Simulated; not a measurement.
# W4Ca2, PBE: a self-consistent calculation at fixed positions

Program: an electronic-structure code (development build), plane waves with its own PAW datasets. The cell is a known structure type with other elements put in, then strained and with its atoms displaced. It was generated, and needn't be a real material.

## Input

Lengths are in Å, energies in eV and positions fractional. Keys for the starting density, mixing and convergence are left out.

```yaml
crystal:
  lattice:
    - [-0.037647, 3.916911, 3.992793]
    - [3.963158, -0.010476, 3.965622]
    - [3.980663, 3.907245, -0.027982]
  atoms:
    - { symbol: W, position: [0.574446, 0.623791, 0.65598] }
    - { symbol: W, position: [0.105254, 0.599993, 0.645175] }
    - { symbol: W, position: [0.661446, 0.629841, 0.086969] }
    - { symbol: W, position: [0.598604, 0.15821, 0.625296] }
    - { symbol: Ca, position: [0.956685, 0.993324, 0.058541] }
    - { symbol: Ca, position: [0.260494, 0.224365, 0.273095] }
kpoints:
  mp_grid: { grid: [4, 4, 4], shift: [0.5, 0.0, 0.0] }
magnetization:
  spin_polarized: false
scf:
  occupations: { method: gaussian, width: 0.2131 }
  lower_state_search: "off"
hamiltonian:
  pseudopotentials: { kind: paw }
  xc: pbe
basis:
  ecutwfc: 420
```

## Result

- Free energy: -45168.6956 eV per cell, -7528.1159 eV per atom (its zero depends on the PAW datasets)
- Energy extrapolated to zero smearing: -45168.6211 eV per cell
- Valence electrons: 76
- k-points at the start of the run: 32
- Spin: not polarised

Electrons near each atom are the smooth valence density's integral over a sphere (radii in Å: W 1.40, Ca 1.40). The spheres may overlap, only waves up to 11 Å⁻¹ are summed, and the values aren't ionic charges.

| Atom | Electrons |
|---|---|
| W 1 | 12.45 |
| W 2 | 12.52 |
| W 3 | 12.50 |
| W 4 | 12.47 |
| Ca 5 | 8.62 |
| Ca 6 | 8.61 |

Long-wave Fourier components of the smooth valence density, as its integral over the cell times exp(-iG·r), in electrons:

| h k l | d, Å | Re | Im |
|---|---|---|---|
| 1 0 0 | 4.609 | -8.39 | 7.79 |
| 0 0 1 | 4.593 | -4.70 | 8.85 |
| 0 1 0 | 4.567 | -8.68 | 5.16 |
| 1 1 1 | 4.551 | -7.16 | -7.29 |
| 1 1 0 | 3.993 | -1.99 | 1.92 |
| 0 1 1 | 3.990 | -1.87 | -2.60 |
| 1 0 1 | 3.917 | 2.81 | 0.99 |
| 1 0 -1 | 2.842 | 9.70 | 9.56 |
| 1 2 1 | 2.803 | 10.6 | 3.03 |
| 1 -1 0 | 2.803 | 10.5 | -1.58 |
| 0 1 -1 | 2.797 | 9.91 | 10.2 |
| 2 1 1 | 2.796 | 11.1 | -5.00 |
| 1 1 2 | 2.788 | 10.2 | -4.48 |
| 1 -1 -1 | 2.415 | 13.3 | 12.9 |

This state isn't known to be the ground state.
